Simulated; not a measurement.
# CdMn, PBE: a self-consistent calculation at fixed positions

Program: an electronic-structure code (development build), plane waves with its own PAW datasets. The cell is a known structure type with other elements put in, then strained and with its atoms displaced. It was generated, and needn't be a real material.

## Input

Lengths are in Å, energies in eV and positions fractional. Keys for the starting density, mixing and convergence are left out.

```yaml
crystal:
  lattice:
    - [3.27798, -0.05779, -0.004408]
    - [-0.05779, 3.087845, -0.049886]
    - [-0.004408, -0.049886, 3.226811]
  atoms:
    - { symbol: Cd, position: [0.99292, 0.10823, 0.950192] }
    - { symbol: Mn, position: [0.473984, 0.485271, 0.469705] }
kpoints:
  mp_grid: { grid: [6, 6, 6], shift: [0.0, 0.0, 0.0] }
magnetization:
  spin_polarized: false
scf:
  occupations: { method: fermi_dirac }
  lower_state_search: "off"
hamiltonian:
  pseudopotentials: { kind: paw }
  xc: pbe
basis:
  ecutwfc: 420
```

## Result

- Free energy: -12151.0948 eV per cell, -6075.5474 eV per atom (its zero depends on the PAW datasets)
- Energy extrapolated to zero smearing: -12150.9999 eV per cell
- Valence electrons: 35
- k-points at the start of the run: 112
- Spin: not polarised

Electrons near each atom are the smooth valence density's integral over a sphere (radii in Å: Cd 1.40, Mn 1.40). The spheres may overlap, only waves up to 11 Å⁻¹ are summed, and the values aren't ionic charges.

| Atom | Electrons |
|---|---|
| Cd 1 | 19.05 |
| Mn 2 | 14.38 |

Long-wave Fourier components of the smooth valence density, as its integral over the cell times exp(-iG·r), in electrons:

| h k l | d, Å | Re | Im |
|---|---|---|---|
| 1 0 0 | 3.276 | 3.41 | -1.16 |
| 0 0 1 | 3.226 | 2.75 | 2.29 |
| 0 1 0 | 3.085 | 0.12 | -9.64 |
| 1 0 -1 | 2.303 | 18.9 | -3.08 |
| 1 0 1 | 2.294 | 18.0 | 6.70 |
| 1 -1 0 | 2.288 | 16.5 | 7.69 |
| 0 1 -1 | 2.266 | 14.1 | -9.68 |
| 1 1 0 | 2.206 | 16.2 | -4.02 |
| 0 1 1 | 2.195 | 17.4 | -1.39 |
| 1 -1 1 | 1.885 | -2.49 | 5.51 |
| 1 -1 -1 | 1.848 | 0.74 | 4.13 |
| 1 1 -1 | 1.843 | -2.05 | -7.16 |
| 1 1 1 | 1.800 | 1.53 | -5.42 |
| 2 0 0 | 1.638 | 12.5 | 2.53 |

This state isn't known to be the ground state.
